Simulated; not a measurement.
# LiCoO2Cl, r2SCAN +U: a self-consistent calculation at fixed positions

Program: an electronic-structure code (development build), plane waves with its own PAW datasets. The cell is a crystal's, with a point defect. It was generated, and needn't be a real material.

## Input

Lengths are in Å, energies in eV and positions fractional. Keys for the starting density, mixing and convergence are left out.

```yaml
crystal:
  lattice:
    - [1.682987, 2.921211, -0.002163]
    - [-1.691377, 2.926055, -0.002189]
    - [0.002839, -1.953269, 5.618449]
  atoms:
    - { symbol: Li, position: [0.509644, 0.463551, 0.498541] }
    - { symbol: Co, position: [0.001399, 0.948545, 0.984907] }
    - { symbol: O, position: [0.286772, 0.244445, 0.763243] }
    - { symbol: O, position: [0.674194, 0.799607, 0.198803] }
    - { symbol: Cl, position: [0.420415, 0.42493, 0.130593] }
kpoints:
  mp_grid: { grid: [6, 6, 3], shift: [0.5, 0.5, 0.0] }
magnetization:
  spin_polarized: false
scf:
  occupations: { method: fermi_dirac }
  lower_state_search: "off"
hamiltonian:
  pseudopotentials: { kind: paw }
  xc: r2scan
  hubbard:
    projectors: all-electron-ortho-atomic
    sites: [{ species: Co, l: d, u_eff: 4.43 }]
basis:
  ecutwfc: 500
```

## Result

- Free energy: -7546.1189 eV per cell, -1509.2238 eV per atom (its zero depends on the PAW datasets)
- Energy extrapolated to zero smearing: -7546.0718 eV per cell
- Valence electrons: 39
- k-points at the start of the run: 54
- Spin: not polarised

Electrons near each atom are the smooth valence density's integral over a sphere (radii in Å: Li 1.40, Co 1.39, O 0.95, Cl 1.28). The spheres may overlap, only waves up to 11 Å⁻¹ are summed, and the values aren't ionic charges.

| Atom | Electrons |
|---|---|
| Li 1 | 2.84 |
| Co 2 | 17.46 |
| O 3 | 5.55 |
| O 4 | 5.76 |
| Cl 5 | 7.33 |

Eigenvalues of the Hubbard occupation matrices (for one spin):

- Co 2 3d: 0.38 0.58 0.96 0.97 0.98

Long-wave Fourier components of the smooth valence density, as its integral over the cell times exp(-iG·r), in electrons:

| h k l | d, Å | Re | Im |
|---|---|---|---|
| 0 0 1 | 5.617 | 18.9 | -2.31 |
| 0 1 0 | 2.883 | 8.55 | 1.77 |
| 1 1 -1 | 2.881 | 9.30 | 5.66 |
| 1 0 0 | 2.876 | 4.79 | -1.97 |
| 0 0 2 | 2.808 | 5.80 | -2.65 |
| 0 1 -1 | 2.765 | 5.07 | 2.19 |
| 1 1 0 | 2.761 | 6.63 | 6.74 |
| 1 0 -1 | 2.759 | 4.84 | -4.28 |
| 1 1 -2 | 2.404 | 17.6 | 1.00 |
| 0 1 1 | 2.402 | 17.0 | 5.59 |
| 1 0 1 | 2.398 | 16.8 | 3.09 |
| 0 1 -2 | 2.210 | 6.41 | 0.91 |
| 1 0 -2 | 2.207 | 9.45 | -3.29 |
| 1 1 1 | 2.207 | 7.55 | 3.84 |

This state isn't known to be the ground state.
